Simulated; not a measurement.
# Zn2Cr4Se8Mo, a composed functional: a self-consistent calculation at fixed positions

Program: an electronic-structure code (development build), plane waves with its own PAW datasets. The cell is a crystal's, with a point defect. It was generated, and needn't be a real material.

## Input

Lengths are in Å, energies in eV and positions fractional. Keys for the starting density, mixing and convergence are left out.

```yaml
crystal:
  lattice:
    - [0.011437, 5.313248, 5.253915]
    - [5.377331, -0.017146, 5.282498]
    - [5.367877, 5.332377, -0.007692]
  atoms:
    - { symbol: Zn, position: [0.004515, 0.998209, 0.99372] }
    - { symbol: Zn, position: [0.250403, 0.247778, 0.244079] }
    - { symbol: Cr, position: [0.63827, 0.606306, 0.617832] }
    - { symbol: Cr, position: [0.135475, 0.638641, 0.622371] }
    - { symbol: Cr, position: [0.62855, 0.624873, 0.141994] }
    - { symbol: Cr, position: [0.634519, 0.121226, 0.625251] }
    - { symbol: Se, position: [0.386288, 0.375584, 0.383338] }
    - { symbol: Se, position: [0.41783, 0.867647, 0.846285] }
    - { symbol: Se, position: [0.39071, 0.399334, 0.848615] }
    - { symbol: Se, position: [0.859082, 0.407498, 0.876869] }
    - { symbol: Se, position: [0.851482, 0.36767, 0.400716] }
    - { symbol: Se, position: [0.877799, 0.87633, 0.836407] }
    - { symbol: Se, position: [0.374857, 0.862239, 0.367571] }
    - { symbol: Se, position: [0.88437, 0.869753, 0.405048] }
    - { symbol: Mo, position: [0.203456, 0.986679, 0.63351] }
kpoints:
  mp_grid: { grid: [3, 3, 3], shift: [0.5, 0.0, 0.5] }
magnetization:
  spin_polarized: false
scf:
  occupations: { method: fermi_dirac }
  lower_state_search: "off"
hamiltonian:
  pseudopotentials: { kind: paw }
  xc: { exchange: b88, correlation: lda }
basis:
  ecutwfc: 420
```

## Result

- Free energy: -69525.5730 eV per cell, -4635.0382 eV per atom (its zero depends on the PAW datasets)
- Energy extrapolated to zero smearing: -69525.1335 eV per cell
- Valence electrons: 222
- k-points at the start of the run: 14
- Spin: not polarised

Electrons near each atom are the smooth valence density's integral over a sphere (radii in Å: Zn 1.40, Cr 1.40, Se 1.40, Mo 1.40). The spheres may overlap, only waves up to 11 Å⁻¹ are summed, and the values aren't ionic charges.

| Atom | Electrons |
|---|---|
| Zn 1 | 11.46 |
| Zn 2 | 11.53 |
| Cr 3 | 13.29 |
| Cr 4 | 13.39 |
| Cr 5 | 13.19 |
| Cr 6 | 13.40 |
| Se 7 | 15.09 |
| Se 8 | 15.29 |
| Se 9 | 15.17 |
| Se 10 | 15.08 |
| Se 11 | 15.21 |
| Se 12 | 15.36 |
| Se 13 | 15.60 |
| Se 14 | 15.13 |
| Mo 15 | 13.18 |

Long-wave Fourier components of the smooth valence density, as its integral over the cell times exp(-iG·r), in electrons:

| h k l | d, Å | Re | Im |
|---|---|---|---|
| 0 1 0 | 6.168 | 0.62 | 12.8 |
| 0 0 1 | 6.153 | -25.7 | 24.0 |
| 1 1 1 | 6.141 | -13.3 | -0.56 |
| 1 0 0 | 6.123 | -8.43 | 2.47 |
| 0 1 1 | 5.367 | -13.4 | 7.60 |
| 1 0 1 | 5.331 | -0.32 | 9.27 |
| 1 1 0 | 5.272 | 11.1 | -10.6 |
| 1 1 2 | 3.783 | 11.8 | -0.39 |
| 1 -1 0 | 3.782 | 21.6 | -13.1 |
| 1 2 1 | 3.768 | 22.6 | 0.32 |
| 0 1 -1 | 3.761 | 13.3 | -8.30 |
| 1 0 -1 | 3.754 | 11.8 | 1.63 |
| 2 1 1 | 3.736 | 28.5 | -4.34 |
| 0 2 1 | 3.234 | 14.4 | 29.1 |

This state isn't known to be the ground state.
